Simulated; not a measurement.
# LaAs, a composed functional: a self-consistent calculation at fixed positions

Program: an electronic-structure code (development build), plane waves with its own PAW datasets. The cell is a known structure type with other elements put in, then strained and with its atoms displaced. It was generated, and needn't be a real material.

## Input

Lengths are in Å, energies in eV and positions fractional. Keys for the starting density, mixing and convergence are left out.

```yaml
crystal:
  lattice:
    - [0.011395, 3.110988, 3.135298]
    - [3.154502, -0.026626, 3.173319]
    - [3.136303, 3.13081, -0.008427]
  atoms:
    - { symbol: La, position: [0.011124, 0.990031, 0.994716] }
    - { symbol: As, position: [0.475166, 0.532116, 0.50175] }
kpoints:
  mp_grid: { grid: [3, 3, 3], shift: [0, 0, 0] }
magnetization:
  spin_polarized: false
scf:
  occupations: { method: gaussian, width: 0.0677 }
hamiltonian:
  pseudopotentials: { kind: paw }
  xc: { preset: r2scan0, exx: 0.267 }
basis:
  ecutwfc: 500
```

## Result

The hybrid ran on the mesh above. Its free energy and density were then corrected to a 5×5×5 mesh, by adding the change that an r2SCAN run showed between the two meshes.

- Free energy: -11132.0779 eV per cell, -5566.0390 eV per atom (its zero depends on the PAW datasets)
- Valence electrons: 26
- k-points at the start of the run: 14
- Spin: not polarised

Electrons near each atom are the smooth valence density's integral over a sphere (radii in Å: La 1.40, As 1.40). The spheres may overlap, only waves up to 11 Å⁻¹ are summed, and the values aren't ionic charges.

| Atom | Electrons |
|---|---|
| La 1 | 8.06 |
| As 2 | 14.20 |

Long-wave Fourier components of the smooth valence density, as its integral over the cell times exp(-iG·r), in electrons:

| h k l | d, Å | Re | Im |
|---|---|---|---|
| 0 1 0 | 3.662 | -5.98 | 2.64 |
| 0 0 1 | 3.634 | -6.21 | 0.30 |
| 1 1 1 | 3.621 | -6.19 | 0.79 |
| 1 0 0 | 3.604 | -6.08 | -2.14 |
| 1 1 0 | 3.158 | 14.8 | -0.52 |
| 0 1 1 | 3.140 | 14.4 | -1.84 |
| 1 0 1 | 3.134 | 14.5 | 1.37 |
| 0 1 -1 | 2.241 | 9.85 | -1.44 |
| 1 2 1 | 2.237 | 9.70 | -1.84 |
| 1 -1 0 | 2.220 | 9.35 | 2.48 |
| 1 0 -1 | 2.216 | 9.72 | 1.10 |
| 1 1 2 | 2.216 | 9.81 | -0.41 |
| 2 1 1 | 2.208 | 9.76 | 0.69 |
| 1 2 0 | 1.915 | -5.31 | 1.73 |

This state isn't known to be the ground state.
